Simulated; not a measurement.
# F6AuO2, r2SCAN: a self-consistent calculation at fixed positions

Program: an electronic-structure code (development build), plane waves with its own PAW datasets. The cell is strained, with displaced atoms. It was generated, and needn't be a real material.

## Input

Lengths are in Å, energies in eV and positions fractional. Keys for the starting density, mixing and convergence are left out.

```yaml
crystal:
  lattice:
    - [4.960036, 0.000614, -0.002367]
    - [-1.047094, 4.89621, -0.000239]
    - [-0.058091, -1.024695, 4.933029]
  atoms:
    - { symbol: F, position: [0.303202, 0.945393, 0.207172] }
    - { symbol: F, position: [0.70176, 0.053046, 0.804326] }
    - { symbol: Au, position: [0.994849, 0.008814, 0.003641] }
    - { symbol: F, position: [0.232013, 0.316339, 0.911401] }
    - { symbol: F, position: [0.762363, 0.680271, 0.085063] }
    - { symbol: O, position: [0.452898, 0.566848, 0.443577] }
    - { symbol: O, position: [0.537314, 0.434739, 0.559485] }
    - { symbol: F, position: [0.085217, 0.760909, 0.680531] }
    - { symbol: F, position: [0.920203, 0.233007, 0.320444] }
kpoints:
  mp_grid: { grid: [4, 4, 4], shift: [0.0, 0.0, 0.5] }
magnetization:
  spin_polarized: false
scf:
  occupations: { method: fermi_dirac }
  lower_state_search: "off"
hamiltonian:
  pseudopotentials: { kind: paw }
  xc: r2scan
basis:
  ecutwfc: 500
```

## Result

- Free energy: -19142.5788 eV per cell, -2126.9532 eV per atom (its zero depends on the PAW datasets)
- Energy extrapolated to zero smearing: -19142.4748 eV per cell
- Valence electrons: 73
- k-points at the start of the run: 32
- Spin: not polarised

Electrons near each atom are the smooth valence density's integral over a sphere (radii in Å: F 0.96, Au 1.40, O 0.95). The spheres may overlap, only waves up to 11 Å⁻¹ are summed, and the values aren't ionic charges.

| Atom | Electrons |
|---|---|
| F 1 | 6.67 |
| F 2 | 6.74 |
| Au 3 | 18.86 |
| F 4 | 6.70 |
| F 5 | 6.67 |
| O 6 | 6.12 |
| O 7 | 6.12 |
| F 8 | 6.65 |
| F 9 | 6.71 |

Long-wave Fourier components of the smooth valence density, as the integral over the cell of the density times exp(-iG·r), in electrons:

| h k l | d, Å | Re | Im |
|---|---|---|---|
| 0 0 1 | 4.933 | 15.1 | -0.26 |
| 1 0 0 | 4.843 | 13.6 | 0.05 |
| 0 1 0 | 4.794 | 13.7 | -0.71 |
| 0 1 -1 | 3.852 | 20.0 | -0.17 |
| 1 -1 0 | 3.847 | 18.5 | 1.79 |
| 1 0 -1 | 3.556 | 16.5 | 1.35 |
| 1 0 1 | 3.364 | 15.5 | 1.05 |
| 1 -1 1 | 3.226 | 13.8 | 0.94 |
| 0 1 1 | 3.134 | 17.5 | -1.39 |
| 1 1 0 | 3.090 | 15.8 | -0.34 |
| 1 -1 -1 | 2.872 | 13.0 | 1.16 |
| 1 1 -1 | 2.840 | 12.5 | -0.08 |
| 0 0 2 | 2.466 | 5.04 | 0.19 |
| 1 1 1 | 2.442 | -25.3 | -0.47 |

This state isn't known to be the ground state.
